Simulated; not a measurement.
# Ge2Ti2Y2, PBEsol: a self-consistent calculation at fixed positions

Program: an electronic-structure code (development build), plane waves with its own PAW datasets. The cell matches entry 1521602 of the Crystallography Open Database, at 0.992 times its volume per atom.

## Input

Lengths are in Å, energies in eV and positions fractional. Keys for the starting density, mixing and convergence are left out.

```yaml
crystal:
  lattice:
    - [0.0, 4.038167, 0.0]
    - [4.038167, 0.0, 0.0]
    - [2.019084, 2.019084, -7.608589]
  atoms:
    - { symbol: Ge, position: [0.136, 0.136, 0.728] }
    - { symbol: Ge, position: [0.864, 0.864, 0.272] }
    - { symbol: Ti, position: [0.5, 0.0, 0.0] }
    - { symbol: Ti, position: [0.0, 0.5, 0.0] }
    - { symbol: "Y", position: [0.333, 0.333, 0.334] }
    - { symbol: "Y", position: [0.667, 0.667, 0.666] }
kpoints:
  mp_grid: { grid: [5, 5, 3], shift: [0.5, 0.5, 0.5] }
magnetization:
  spin_polarized: false
scf:
  occupations: { method: gaussian, width: 0.0406 }
  lower_state_search: "off"
hamiltonian:
  pseudopotentials: { kind: paw }
  xc: pbesol
basis:
  ecutwfc: 420
```

## Result

- Free energy: -21048.9515 eV per cell, -3508.1586 eV per atom (its zero depends on the PAW datasets)
- Energy extrapolated to zero smearing: -21048.9468 eV per cell
- Valence electrons: 74
- k-points at the start of the run: 24
- Spin: not polarised

Electrons near each atom are the smooth valence density's integral over a sphere (radii in Å: Ge 1.40, Ti 1.40, Y 1.40). The spheres may overlap, only waves up to 11 Å⁻¹ are summed, and the values aren't ionic charges.

| Atom | Electrons |
|---|---|
| Ge 1 | 13.12 |
| Ge 2 | 13.12 |
| Ti 3 | 10.84 |
| Ti 4 | 10.84 |
| Y 5 | 8.93 |
| Y 6 | 8.93 |

Long-wave Fourier components of the smooth valence density, as its integral over the cell times exp(-iG·r), in electrons:

| h k l | d, Å | Re | Im |
|---|---|---|---|
| 0 0 1 | 7.609 | 8.68 | 0.00 |
| 0 1 0 | 3.903 | 7.69 | 0.00 |
| 0 1 1 | 3.903 | 7.69 | 0.00 |
| 1 0 0 | 3.903 | 7.69 | 0.00 |
| 1 0 1 | 3.903 | 7.69 | 0.00 |
| 0 0 2 | 3.804 | -10.6 | 0.00 |
| 0 1 -1 | 3.159 | -5.73 | 0.00 |
| 1 0 -1 | 3.159 | -5.73 | 0.00 |
| 0 1 2 | 3.159 | -5.73 | 0.00 |
| 1 0 2 | 3.159 | -5.73 | 0.00 |
| 1 -1 0 | 2.855 | 14.8 | 0.00 |
| 1 1 1 | 2.855 | 14.8 | 0.00 |
| 1 1 0 | 2.673 | -20.2 | 0.00 |
| 1 -1 1 | 2.673 | -20.2 | 0.00 |

This state isn't known to be the ground state.
